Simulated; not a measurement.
# InS2Tl, r2SCAN: a self-consistent calculation at fixed positions

Program: an electronic-structure code (development build), plane waves with its own PAW datasets. The cell is a crystal's, with a point defect. It was generated, and needn't be a real material.

## Input

Lengths are in Å, energies in eV and positions fractional. Keys for the starting density, mixing and convergence are left out.

```yaml
crystal:
  lattice:
    - [-0.008179, -2.013154, 3.280808]
    - [0.910444, -1.679057, -3.229878]
    - [7.673061, 0.070981, 0.023427]
  atoms:
    - { symbol: In, position: [0.481658, 0.992621, 0.502619] }
    - { symbol: S, position: [0.000714, 0.005929, 0.999655] }
    - { symbol: Tl, position: [0.776539, 0.542239, 0.692198] }
    - { symbol: S, position: [0.219697, 0.458584, 0.318678] }
kpoints:
  mp_grid: { grid: [5, 6, 3], shift: [0.0, 0.0, 0.0] }
magnetization:
  spin_polarized: false
scf:
  occupations: { method: fermi_dirac }
  lower_state_search: "off"
hamiltonian:
  pseudopotentials: { kind: paw }
  xc: r2scan
basis:
  ecutwfc: 500
```

## Result

- Free energy: -18880.1317 eV per cell, -4720.0329 eV per atom (its zero depends on the PAW datasets)
- Energy extrapolated to zero smearing: -18880.0816 eV per cell
- Valence electrons: 38
- k-points at the start of the run: 46
- Spin: not polarised

Electrons near each atom are the smooth valence density's integral over a sphere (radii in Å: In 1.40, S 1.32, Tl 1.40). The spheres may overlap, only waves up to 11 Å⁻¹ are summed, and the values aren't ionic charges.

| Atom | Electrons |
|---|---|
| In 1 | 11.76 |
| S 2 | 4.90 |
| Tl 3 | 11.46 |
| S 4 | 5.26 |

Long-wave Fourier components of the smooth valence density, as the integral over the cell of the density times exp(-iG·r), in electrons:

| h k l | d, Å | Re | Im |
|---|---|---|---|
| 0 0 1 | 7.389 | -12.5 | 6.14 |
| 0 0 2 | 3.694 | 3.89 | -3.21 |
| 1 0 0 | 3.303 | -3.29 | 3.51 |
| 1 -1 0 | 3.254 | -4.17 | -4.90 |
| 0 1 1 | 3.209 | -3.87 | -4.76 |
| 1 0 1 | 3.179 | 0.73 | 0.03 |
| 1 -1 -1 | 3.155 | 0.96 | 1.66 |
| 0 1 0 | 3.129 | 0.90 | 1.43 |
| 1 0 -1 | 2.874 | 17.1 | -0.97 |
| 1 -1 1 | 2.828 | 17.2 | 2.19 |
| 0 1 2 | 2.787 | 16.7 | 1.53 |
| 1 0 2 | 2.646 | -0.19 | -3.93 |
| 1 -1 -2 | 2.643 | 0.34 | 2.69 |
| 0 1 -1 | 2.637 | 0.13 | 2.67 |

This state isn't known to be the ground state.
